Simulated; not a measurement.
# FIK3, a composed functional with spin-orbit coupling: a self-consistent calculation at fixed positions

Program: an electronic-structure code (development build), plane waves with its own PAW datasets. The cell is a known structure type with other elements put in, at an estimated volume. It was generated, and needn't be a real material.

## Input

Lengths are in Å, energies in eV and positions fractional. Keys for the starting density, mixing and convergence are left out.

```yaml
crystal:
  lattice:
    - [5.317813, 0.0, 0.0]
    - [0.0, 5.317813, 0.0]
    - [0.0, 0.0, 5.317813]
  atoms:
    - { symbol: F, position: [0.0, 0.0, 0.0] }
    - { symbol: I, position: [0.5, 0.5, 0.5] }
    - { symbol: K, position: [0.5, 0.0, 0.0] }
    - { symbol: K, position: [0.0, 0.5, 0.0] }
    - { symbol: K, position: [0.0, 0.0, 0.5] }
kpoints:
  mp_grid: { grid: [2, 2, 2], shift: [0, 0, 0] }
magnetization:
  noncollinear: true
  spin_orbit: true
scf:
  occupations: { method: fermi_dirac }
hamiltonian:
  pseudopotentials: { kind: paw_fr }
  xc:
    exchange: pbe
    correlation: pbe
    exx: [{ coeff: 0.301, omega: 0.711 }, { coeff: 0.099 }]
basis:
  ecutwfc: 420
```

## Result

The hybrid ran on the mesh above. Its free energy and density were then corrected to a 4×4×4 mesh, by adding the change that a PBE run showed between the two meshes.

- Free energy: -12943.1099 eV per cell, -2588.6220 eV per atom (its zero depends on the PAW datasets)
- Valence electrons: 51
- k-points at the start of the run: 4
- Spin: spinor wavefunctions, with every site's spin moment under 0.01 μB

Electrons near each atom are the smooth valence density's integral over a sphere (radii in Å: F 0.96, I 1.40, K 1.40). The spheres may overlap, only waves up to 11 Å⁻¹ are summed, and the values aren't ionic charges.

| Atom | Electrons |
|---|---|
| F 1 | 6.73 |
| I 2 | 15.10 |
| K 3 | 7.85 |
| K 4 | 7.85 |
| K 5 | 7.85 |

Long-wave Fourier components of the smooth valence density, as its integral over the cell times exp(-iG·r), in electrons:

| h k l | d, Å | Re | Im |
|---|---|---|---|
| 0 0 1 | 5.318 | -0.46 | 0.00 |
| 0 1 0 | 5.318 | -0.46 | 0.00 |
| 1 0 0 | 5.318 | -0.46 | 0.00 |
| 0 1 1 | 3.760 | 12.2 | 0.00 |
| 0 1 -1 | 3.760 | 12.2 | 0.00 |
| 1 0 1 | 3.760 | 12.2 | 0.00 |
| 1 0 -1 | 3.760 | 12.2 | 0.00 |
| 1 1 0 | 3.760 | 12.2 | 0.00 |
| 1 -1 0 | 3.760 | 12.2 | 0.00 |
| 1 1 1 | 3.070 | -20.0 | 0.00 |
| 1 1 -1 | 3.070 | -20.0 | 0.00 |
| 1 -1 1 | 3.070 | -20.0 | 0.00 |
| 1 -1 -1 | 3.070 | -20.0 | 0.00 |
| 0 0 2 | 2.659 | 27.7 | 0.00 |

This state isn't known to be the ground state.
